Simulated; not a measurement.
# Ir4Tb2C4, a composed functional: a self-consistent calculation at fixed positions

Program: an electronic-structure code (development build), plane waves with its own PAW datasets. The cell is a slab in vacuum. It was generated, and needn't be a real material.

## Input

Lengths are in Å, energies in eV and positions fractional. Keys for the starting density, mixing and convergence are left out.

```yaml
crystal:
  lattice:
    - [3.565146, 0.0, 0.0]
    - [-0.01968, -3.565936, 0.0]
    - [0.0, 0.0, 20.600694]
  atoms:
    - { symbol: Ir, position: [0.314787, 0.836379, 0.025963] }
    - { symbol: Ir, position: [0.862926, 0.306826, 0.229716] }
    - { symbol: Ir, position: [0.829849, 0.28632, 0.029275] }
    - { symbol: Ir, position: [0.342882, 0.820601, 0.234386] }
    - { symbol: Tb, position: [0.335266, 0.305247, 0.129347] }
    - { symbol: Tb, position: [0.82119, 0.816334, 0.337414] }
    - { symbol: C, position: [0.812664, 0.814013, 0.186137] }
    - { symbol: C, position: [0.330025, 0.289542, 0.396846] }
    - { symbol: C, position: [0.804813, 0.86722, 0.079788] }
    - { symbol: C, position: [0.316439, 0.326412, 0.292374] }
kpoints:
  mp_grid: { grid: [5, 5, 1], shift: [0.0, 0.0, 0.0] }
magnetization:
  spin_polarized: false
scf:
  occupations: { method: fermi_dirac }
  lower_state_search: "off"
hamiltonian:
  pseudopotentials: { kind: paw }
  xc: { exchange: { rpbe: 0.66, rpw86: 0.34 }, correlation: vwn5 }
basis:
  ecutwfc: 420
```

## Result

- Free energy: -69350.9030 eV per cell, -6935.0903 eV per atom (its zero depends on the PAW datasets)
- Energy extrapolated to zero smearing: -69350.5259 eV per cell
- Valence electrons: 122
- k-points at the start of the run: 13
- Spin: not polarised

Electrons near each atom are the smooth valence density's integral over a sphere (radii in Å: Ir 1.40, Tb 1.40, C 1.06). The spheres may overlap, only waves up to 11 Å⁻¹ are summed, and the values aren't ionic charges.

| Atom | Electrons |
|---|---|
| Ir 1 | 16.59 |
| Ir 2 | 17.14 |
| Ir 3 | 16.81 |
| Ir 4 | 17.11 |
| Tb 5 | 17.51 |
| Tb 6 | 17.09 |
| C 7 | 4.24 |
| C 8 | 3.23 |
| C 9 | 4.20 |
| C 10 | 3.90 |

Long-wave Fourier components of the smooth valence density, as its integral over the cell times exp(-iG·r), in electrons:

| h k l | d, Å | Re | Im |
|---|---|---|---|
| 0 0 1 | 20.601 | 40.7 | -80.4 |
| 0 0 2 | 10.300 | -13.1 | -20.5 |
| 0 0 3 | 6.867 | 20.9 | -1.94 |
| 0 0 4 | 5.150 | 19.1 | -17.5 |
| 0 0 5 | 4.120 | 15.8 | -17.0 |
| 0 1 0 | 3.566 | 6.09 | -2.83 |
| 1 0 0 | 3.565 | 0.54 | -0.78 |
| 0 1 1 | 3.514 | 0.06 | -13.8 |
| 0 1 -1 | 3.514 | 0.64 | -8.02 |
| 1 0 1 | 3.513 | -3.03 | -9.37 |
| 1 0 -1 | 3.513 | -4.52 | -7.65 |
| 0 0 6 | 3.433 | 6.10 | -23.8 |
| 0 1 2 | 3.370 | -15.7 | -0.29 |
| 0 1 -2 | 3.370 | 18.0 | -9.42 |

This state isn't known to be the ground state.
